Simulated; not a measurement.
# Te2Cu2Lu6, PBE: a self-consistent calculation at fixed positions

Program: an electronic-structure code (development build), plane waves with its own PAW datasets. The cell is a crystal's, with a point defect. It was generated, and needn't be a real material.

## Input

Lengths are in Å, energies in eV and positions fractional. Keys for the starting density, mixing and convergence are left out.

```yaml
crystal:
  lattice:
    - [-1.961815, 7.520455, 4.611102]
    - [3.787977, -0.057214, 0.036832]
    - [1.735682, 7.561955, -4.769924]
  atoms:
    - { symbol: Te, position: [0.32643, 0.301331, 0.668185] }
    - { symbol: Cu, position: [0.289296, 0.059358, 0.1695] }
    - { symbol: Cu, position: [0.834893, 0.069809, 0.690323] }
    - { symbol: Te, position: [0.730639, 0.228574, 0.274201] }
    - { symbol: Lu, position: [0.097307, 0.74635, 0.624985] }
    - { symbol: Lu, position: [0.010276, 0.991432, 4.1e-05] }
    - { symbol: Lu, position: [0.720984, 0.54741, 0.553852] }
    - { symbol: Lu, position: [0.457158, 0.642432, 0.282417] }
    - { symbol: Lu, position: [0.688741, 0.39316, 0.937466] }
    - { symbol: Lu, position: [0.05066, 0.365319, 0.312338] }
kpoints:
  mp_grid: { grid: [3, 5, 3], shift: [0.0, 0.0, 0.0] }
magnetization:
  spin_polarized: false
scf:
  occupations: { method: fermi_dirac }
  lower_state_search: "off"
hamiltonian:
  pseudopotentials: { kind: paw }
  xc: pbe
basis:
  ecutwfc: 420
```

## Result

- Free energy: -115608.1718 eV per cell, -11560.8172 eV per atom (its zero depends on the PAW datasets)
- Energy extrapolated to zero smearing: -115608.0142 eV per cell
- Valence electrons: 220
- k-points at the start of the run: 23
- Spin: not polarised

Electrons near each atom are the smooth valence density's integral over a sphere (radii in Å: Te 1.40, Cu 1.40, Lu 1.40). The spheres may overlap, only waves up to 11 Å⁻¹ are summed, and the values aren't ionic charges.

| Atom | Electrons |
|---|---|
| Te 1 | 14.28 |
| Cu 2 | 18.45 |
| Cu 3 | 18.71 |
| Te 4 | 14.31 |
| Lu 5 | 22.89 |
| Lu 6 | 22.74 |
| Lu 7 | 22.92 |
| Lu 8 | 22.86 |
| Lu 9 | 22.84 |
| Lu 10 | 22.93 |

Long-wave Fourier components of the smooth valence density, as its integral over the cell times exp(-iG·r), in electrons:

| h k l | d, Å | Re | Im |
|---|---|---|---|
| 0 0 1 | 8.060 | -14.5 | -11.9 |
| 1 0 0 | 7.913 | 25.4 | 15.7 |
| 1 0 1 | 7.537 | -23.9 | 18.8 |
| 1 0 -1 | 4.707 | 22.5 | -17.7 |
| 1 0 2 | 4.471 | -6.06 | 17.7 |
| 2 0 1 | 4.396 | 13.1 | -27.2 |
| 0 0 2 | 4.030 | -20.7 | -27.7 |
| 2 0 0 | 3.956 | -13.4 | -14.5 |
| 2 0 2 | 3.769 | 11.6 | -2.72 |
| 1 -1 0 | 3.698 | 14.3 | -19.3 |
| 0 1 1 | 3.647 | 23.3 | -12.4 |
| 0 1 0 | 3.536 | -11.6 | -18.7 |
| 1 -1 -1 | 3.490 | -17.6 | -26.5 |
| 1 -1 1 | 3.246 | 38.7 | -3.18 |

This state isn't known to be the ground state.
